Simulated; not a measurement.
# Y2Nb2O8, BLYP: a self-consistent calculation at fixed positions

Program: an electronic-structure code (development build), plane waves with its own PAW datasets. The cell matches entry 9011435 of the Crystallography Open Database, at 1.030 times its volume per atom.

## Input

Lengths are in Å, energies in eV and positions fractional. Keys for the starting density, mixing and convergence are left out.

```yaml
crystal:
  lattice:
    - [-0.156267, 5.554697, 3.564129]
    - [3.70466, 0.0, 3.564129]
    - [4.017194, 0.0, -3.564129]
  atoms:
    - { symbol: "Y", position: [0.7526, 0.6237, 0.1263] }
    - { symbol: "Y", position: [0.2474, 0.3763, 0.8737] }
    - { symbol: Nb, position: [0.7156, 0.1422, 0.6078] }
    - { symbol: Nb, position: [0.2844, 0.8578, 0.3922] }
    - { symbol: O, position: [0.5636, 0.4299, 0.779] }
    - { symbol: O, position: [0.5636, 0.0065, 0.2846] }
    - { symbol: O, position: [0.4364, 0.5701, 0.221] }
    - { symbol: O, position: [0.4364, 0.9935, 0.7154] }
    - { symbol: O, position: [0.9198, 0.2878, 0.5543] }
    - { symbol: O, position: [0.9198, 0.7924, 0.8655] }
    - { symbol: O, position: [0.0802, 0.7122, 0.4457] }
    - { symbol: O, position: [0.0802, 0.2076, 0.1345] }
kpoints:
  mp_grid: { grid: [3, 4, 4], shift: [0.5, 0.5, 0.0] }
magnetization:
  spin_polarized: false
scf:
  occupations: { method: cold, width: 0.062 }
  lower_state_search: "off"
hamiltonian:
  pseudopotentials: { kind: paw }
  xc: blyp
basis:
  ecutwfc: 420
```

## Result

- Free energy: -21427.5669 eV per cell, -1785.6306 eV per atom (its zero depends on the PAW datasets)
- Energy extrapolated to zero smearing: -21427.5669 eV per cell
- Valence electrons: 96
- k-points at the start of the run: 24
- Spin: not polarised

Electrons near each atom are the smooth valence density's integral over a sphere (radii in Å: Y 1.40, Nb 1.40, O 0.95). The spheres may overlap, only waves up to 11 Å⁻¹ are summed, and the values aren't ionic charges.

| Atom | Electrons |
|---|---|
| Y 1 | 8.85 |
| Y 2 | 8.85 |
| Nb 3 | 12.07 |
| Nb 4 | 12.07 |
| O 5 | 5.76 |
| O 6 | 5.76 |
| O 7 | 5.76 |
| O 8 | 5.76 |
| O 9 | 5.78 |
| O 10 | 5.78 |
| O 11 | 5.78 |
| O 12 | 5.78 |

Long-wave Fourier components of the smooth valence density, as its integral over the cell times exp(-iG·r), in electrons:

| h k l | d, Å | Re | Im |
|---|---|---|---|
| 1 0 0 | 5.555 | -5.12 | 0.00 |
| 0 0 1 | 4.823 | -7.40 | 0.00 |
| 1 0 -1 | 4.823 | 7.40 | 0.00 |
| 0 1 0 | 4.654 | 2.21 | 0.00 |
| 1 1 0 | 4.654 | 2.21 | 0.00 |
| 1 1 1 | 3.168 | -25.3 | 0.00 |
| 1 -1 -1 | 3.168 | 25.3 | 0.00 |
| 1 0 1 | 3.046 | -5.13 | 0.00 |
| 2 0 -1 | 3.046 | 5.13 | 0.00 |
| 1 -1 0 | 3.002 | -6.82 | 0.00 |
| 2 1 0 | 3.002 | -6.82 | 0.00 |
| 0 1 -1 | 3.000 | -23.2 | 0.00 |
| 2 1 -1 | 3.000 | 23.2 | 0.00 |
| 2 0 0 | 2.777 | 0.49 | 0.00 |

This state isn't known to be the ground state.
